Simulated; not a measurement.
# LiBr, r2SCAN with spin-orbit coupling: a self-consistent calculation at fixed positions

Program: an electronic-structure code (development build), plane waves with its own PAW datasets. The cell is a known structure type with other elements put in, then strained and with its atoms displaced. It was generated, and needn't be a real material.

## Input

Lengths are in Å, energies in eV and positions fractional. Keys for the starting density, mixing and convergence are left out.

```yaml
crystal:
  lattice:
    - [0.012472, 2.704296, 2.683648]
    - [2.654805, 0.024481, 2.671639]
    - [2.662986, 2.700469, 0.0163]
  atoms:
    - { symbol: Li, position: [0.021225, 0.942559, 0.016182] }
    - { symbol: Br, position: [0.539863, 0.565286, 0.432251] }
kpoints:
  mp_grid: { grid: [6, 6, 6], shift: [0.5, 0.0, 0.0] }
magnetization:
  noncollinear: true
  spin_orbit: true
scf:
  occupations: { method: gaussian, width: 0.1363 }
hamiltonian:
  pseudopotentials: { kind: paw_fr }
  xc: r2scan
basis:
  ecutwfc: 500
```

## Result

- Free energy: -2997.8891 eV per cell, -1498.9446 eV per atom (its zero depends on the PAW datasets)
- Energy extrapolated to zero smearing: -2997.8891 eV per cell
- Valence electrons: 10
- k-points at the start of the run: 108
- Spin: spinor wavefunctions, with every site's spin moment under 0.01 μB

Electrons near each atom are the smooth valence density's integral over a sphere (radii in Å: Li 1.40, Br 1.40). The spheres may overlap, only waves up to 11 Å⁻¹ are summed, and the values aren't ionic charges.

| Atom | Electrons |
|---|---|
| Li 1 | 2.81 |
| Br 2 | 6.22 |

Long-wave Fourier components of the smooth valence density, as the integral over the cell of the density times exp(-iG·r), in electrons:

| h k l | d, Å | Re | Im |
|---|---|---|---|
| 1 1 1 | 3.104 | -1.19 | 0.98 |
| 1 0 0 | 3.085 | -1.15 | 0.53 |
| 0 0 1 | 3.079 | -0.95 | -1.49 |
| 0 1 0 | 3.067 | -1.06 | 1.92 |
| 1 0 1 | 2.690 | 3.94 | -0.01 |
| 1 1 0 | 2.669 | 3.44 | -0.98 |
| 0 1 1 | 2.653 | 3.88 | 0.48 |
| 2 1 1 | 1.905 | 1.92 | -0.26 |
| 1 1 2 | 1.896 | 1.97 | 0.14 |
| 0 1 -1 | 1.885 | 1.62 | 0.28 |
| 1 2 1 | 1.883 | 1.66 | 0.38 |
| 1 -1 0 | 1.881 | 1.77 | -0.61 |
| 1 0 -1 | 1.880 | 1.81 | -0.35 |
| 2 1 2 | 1.627 | 1.29 | -0.10 |

This state isn't known to be the ground state.
